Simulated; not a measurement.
# HfCo, PBE with spin-orbit coupling: a self-consistent calculation at fixed positions

Program: an electronic-structure code (development build), plane waves with its own PAW datasets. The cell matches entry 1525530 of the Crystallography Open Database, at 0.980 times its volume per atom.

## Input

Lengths are in Å, energies in eV and positions fractional. Keys for the starting density, mixing and convergence are left out.

```yaml
crystal:
  lattice:
    - [3.142961, 0.0, 0.0]
    - [0.0, 3.142961, 0.0]
    - [0.0, 0.0, 3.142961]
  atoms:
    - { symbol: Hf, position: [0.5, 0.5, 0.5] }
    - { symbol: Co, position: [0.0, 0.0, 0.0] }
kpoints:
  mp_grid: { grid: [6, 6, 6], shift: [0.5, 0.5, 0.5] }
magnetization:
  noncollinear: true
  spin_orbit: true
scf:
  occupations: { method: fermi_dirac }
hamiltonian:
  pseudopotentials: { kind: paw_fr }
  xc: pbe
basis:
  ecutwfc: 420
```

## Result

- Free energy: -20867.1538 eV per cell, -10433.5769 eV per atom (its zero depends on the PAW datasets)
- Energy extrapolated to zero smearing: -20867.0984 eV per cell
- Valence electrons: 43
- k-points at the start of the run: 10
- Spin: spinor wavefunctions, with every site's spin moment under 0.01 μB

Electrons near each atom are the smooth valence density's integral over a sphere (radii in Å: Hf 1.40, Co 1.39). The spheres may overlap, only waves up to 11 Å⁻¹ are summed, and the values aren't ionic charges.

| Atom | Electrons |
|---|---|
| Hf 1 | 24.15 |
| Co 2 | 16.97 |

Long-wave Fourier components of the smooth valence density, as its integral over the cell times exp(-iG·r), in electrons:

| h k l | d, Å | Re | Im |
|---|---|---|---|
| 0 0 1 | 3.143 | -4.97 | 0.00 |
| 0 1 0 | 3.143 | -4.97 | 0.00 |
| 1 0 0 | 3.143 | -4.97 | 0.00 |
| 0 1 1 | 2.222 | 24.0 | 0.00 |
| 0 1 -1 | 2.222 | 24.0 | 0.00 |
| 1 0 1 | 2.222 | 24.0 | 0.00 |
| 1 0 -1 | 2.222 | 24.0 | 0.00 |
| 1 1 0 | 2.222 | 24.0 | 0.00 |
| 1 -1 0 | 2.222 | 24.0 | 0.00 |
| 1 1 1 | 1.815 | -2.08 | 0.00 |
| 1 1 -1 | 1.815 | -2.08 | 0.00 |
| 1 -1 1 | 1.815 | -2.08 | 0.00 |
| 1 -1 -1 | 1.815 | -2.08 | 0.00 |
| 0 0 2 | 1.571 | 16.0 | 0.00 |

A later search on this cell and these settings reached a state 34 meV per atom lower, so the state above isn't the ground state.
